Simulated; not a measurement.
# Cu2Ir4S8, a composed functional: a self-consistent calculation at fixed positions

Program: an electronic-structure code (development build), plane waves with its own PAW datasets. The cell matches entry 9009940 of the Crystallography Open Database, at 1.018 times its volume per atom.

## Input

Lengths are in Å, energies in eV and positions fractional. Keys for the starting density, mixing and convergence are left out.

```yaml
crystal:
  lattice:
    - [0.0, 6.904253, 0.0]
    - [6.904253, 0.0, 0.0]
    - [3.452127, 3.452127, -5.04188]
  atoms:
    - { symbol: Cu, position: [0.0, 0.0, 0.0] }
    - { symbol: Cu, position: [0.75, 0.25, 0.5] }
    - { symbol: Ir, position: [0.875, 0.625, 0.75] }
    - { symbol: Ir, position: [0.375, 0.625, 0.25] }
    - { symbol: Ir, position: [0.375, 0.625, 0.75] }
    - { symbol: Ir, position: [0.375, 0.125, 0.25] }
    - { symbol: S, position: [0.629, 0.391, 0.218] }
    - { symbol: S, position: [0.141, 0.403, 0.718] }
    - { symbol: S, position: [0.153, 0.391, 0.218] }
    - { symbol: S, position: [0.141, 0.879, 0.718] }
    - { symbol: S, position: [0.121, 0.859, 0.282] }
    - { symbol: S, position: [0.609, 0.371, 0.782] }
    - { symbol: S, position: [0.597, 0.859, 0.282] }
    - { symbol: S, position: [0.609, 0.847, 0.782] }
kpoints:
  mp_grid: { grid: [3, 3, 4], shift: [0.5, 0.5, 0.0] }
magnetization:
  spin_polarized: false
scf:
  occupations: { method: fermi_dirac }
  lower_state_search: "off"
hamiltonian:
  pseudopotentials: { kind: paw }
  xc: { exchange: r2scan, correlation: pbe }
basis:
  ecutwfc: 500
```

## Result

- Free energy: -68302.7904 eV per cell, -4878.7707 eV per atom (its zero depends on the PAW datasets)
- Energy extrapolated to zero smearing: -68302.6537 eV per cell
- Valence electrons: 154
- k-points at the start of the run: 14
- Spin: not polarised

Electrons near each atom are the smooth valence density's integral over a sphere (radii in Å: Cu 1.40, Ir 1.40, S 1.32). The spheres may overlap, only waves up to 11 Å⁻¹ are summed, and the values aren't ionic charges.

| Atom | Electrons |
|---|---|
| Cu 1 | 18.72 |
| Cu 2 | 18.72 |
| Ir 3 | 16.23 |
| Ir 4 | 16.23 |
| Ir 5 | 16.23 |
| Ir 6 | 16.23 |
| S 7 | 5.61 |
| S 8 | 5.61 |
| S 9 | 5.61 |
| S 10 | 5.61 |
| S 11 | 5.61 |
| S 12 | 5.61 |
| S 13 | 5.61 |
| S 14 | 5.61 |

Long-wave Fourier components of the smooth valence density, as its integral over the cell times exp(-iG·r), in electrons:

| h k l | d, Å | Re | Im |
|---|---|---|---|
| 0 1 1 | 5.697 | -5.33 | -5.33 |
| 1 0 1 | 5.697 | -5.33 | 5.33 |
| 0 1 0 | 5.697 | -5.33 | 5.33 |
| 1 0 0 | 5.697 | -5.33 | -5.33 |
| 1 1 2 | 3.507 | 31.4 | 0.00 |
| 1 -1 1 | 3.507 | 31.4 | 0.00 |
| 1 -1 -1 | 3.507 | 31.4 | 0.00 |
| 1 1 0 | 3.507 | 31.4 | 0.00 |
| 0 2 1 | 3.452 | 30.9 | 0.00 |
| 2 0 1 | 3.452 | 30.9 | 0.00 |
| 0 1 2 | 3.022 | 27.1 | -27.1 |
| 0 1 -1 | 3.022 | 27.1 | 27.1 |
| 1 0 2 | 3.022 | 27.1 | 27.1 |
| 1 0 -1 | 3.022 | 27.1 | -27.1 |

This state isn't known to be the ground state.
